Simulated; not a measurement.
# V2Ti4O8, r2SCAN: a self-consistent calculation at fixed positions

Program: an electronic-structure code (development build), plane waves with its own PAW datasets. The cell is a known structure type with other elements put in, at an estimated volume. It was generated, and needn't be a real material.

## Input

Lengths are in Å, energies in eV and positions fractional. Keys for the starting density, mixing and convergence are left out.

```yaml
crystal:
  lattice:
    - [0.0, 4.25942121, 4.25942121]
    - [4.25942121, 0.0, 4.25942121]
    - [4.25942121, 4.25942121, 0.0]
  atoms:
    - { symbol: V, position: [0.125, 0.125, 0.125] }
    - { symbol: V, position: [0.875, 0.875, 0.875] }
    - { symbol: Ti, position: [0.5, 0.5, 0.5] }
    - { symbol: Ti, position: [0.0, 0.5, 0.5] }
    - { symbol: Ti, position: [0.5, 0.5, 0.0] }
    - { symbol: Ti, position: [0.5, 0.0, 0.5] }
    - { symbol: O, position: [0.2606, 0.2606, 0.2606] }
    - { symbol: O, position: [0.2818, 0.7394, 0.7394] }
    - { symbol: O, position: [0.2606, 0.2606, 0.7182] }
    - { symbol: O, position: [0.7394, 0.2818, 0.7394] }
    - { symbol: O, position: [0.7182, 0.2606, 0.2606] }
    - { symbol: O, position: [0.7394, 0.7394, 0.7394] }
    - { symbol: O, position: [0.2606, 0.7182, 0.2606] }
    - { symbol: O, position: [0.7394, 0.7394, 0.2818] }
kpoints:
  mp_grid: { grid: [4, 4, 4], shift: [0.0, 0.0, 0.0] }
magnetization:
  spin_polarized: false
scf:
  occupations: { method: fermi_dirac }
  lower_state_search: "off"
hamiltonian:
  pseudopotentials: { kind: paw }
  xc: r2scan
basis:
  ecutwfc: 500
```

## Result

- Free energy: -20415.7042 eV per cell, -1458.2646 eV per atom (its zero depends on the PAW datasets)
- Energy extrapolated to zero smearing: -20415.4241 eV per cell
- Valence electrons: 122
- k-points at the start of the run: 8
- Spin: not polarised

Electrons near each atom are the smooth valence density's integral over a sphere (radii in Å: V 1.40, Ti 1.40, O 0.95). The spheres may overlap, only waves up to 11 Å⁻¹ are summed, and the values aren't ionic charges.

| Atom | Electrons |
|---|---|
| V 1 | 12.44 |
| V 2 | 12.44 |
| Ti 3 | 11.60 |
| Ti 4 | 11.60 |
| Ti 5 | 11.60 |
| Ti 6 | 11.60 |
| O 7 | 5.81 |
| O 8 | 5.81 |
| O 9 | 5.81 |
| O 10 | 5.81 |
| O 11 | 5.81 |
| O 12 | 5.81 |
| O 13 | 5.81 |
| O 14 | 5.81 |

Long-wave Fourier components of the smooth valence density, as its integral over the cell times exp(-iG·r), in electrons:

| h k l | d, Å | Re | Im |
|---|---|---|---|
| 0 0 1 | 4.918 | -8.48 | 0.00 |
| 0 1 0 | 4.918 | -8.48 | 0.00 |
| 1 0 0 | 4.918 | -8.48 | 0.00 |
| 1 1 1 | 4.918 | 8.48 | 0.00 |
| 0 1 -1 | 3.012 | 17.3 | 0.00 |
| 1 0 -1 | 3.012 | 17.3 | 0.00 |
| 1 1 2 | 3.012 | -17.3 | 0.00 |
| 1 2 1 | 3.012 | -17.3 | 0.00 |
| 1 -1 0 | 3.012 | 17.3 | 0.00 |
| 2 1 1 | 3.012 | -17.3 | 0.00 |
| 0 1 2 | 2.568 | -22.2 | 0.00 |
| 0 2 1 | 2.568 | -22.2 | 0.00 |
| 1 0 2 | 2.568 | -22.2 | 0.00 |
| 1 1 -1 | 2.568 | 22.2 | 0.00 |

This state isn't known to be the ground state.
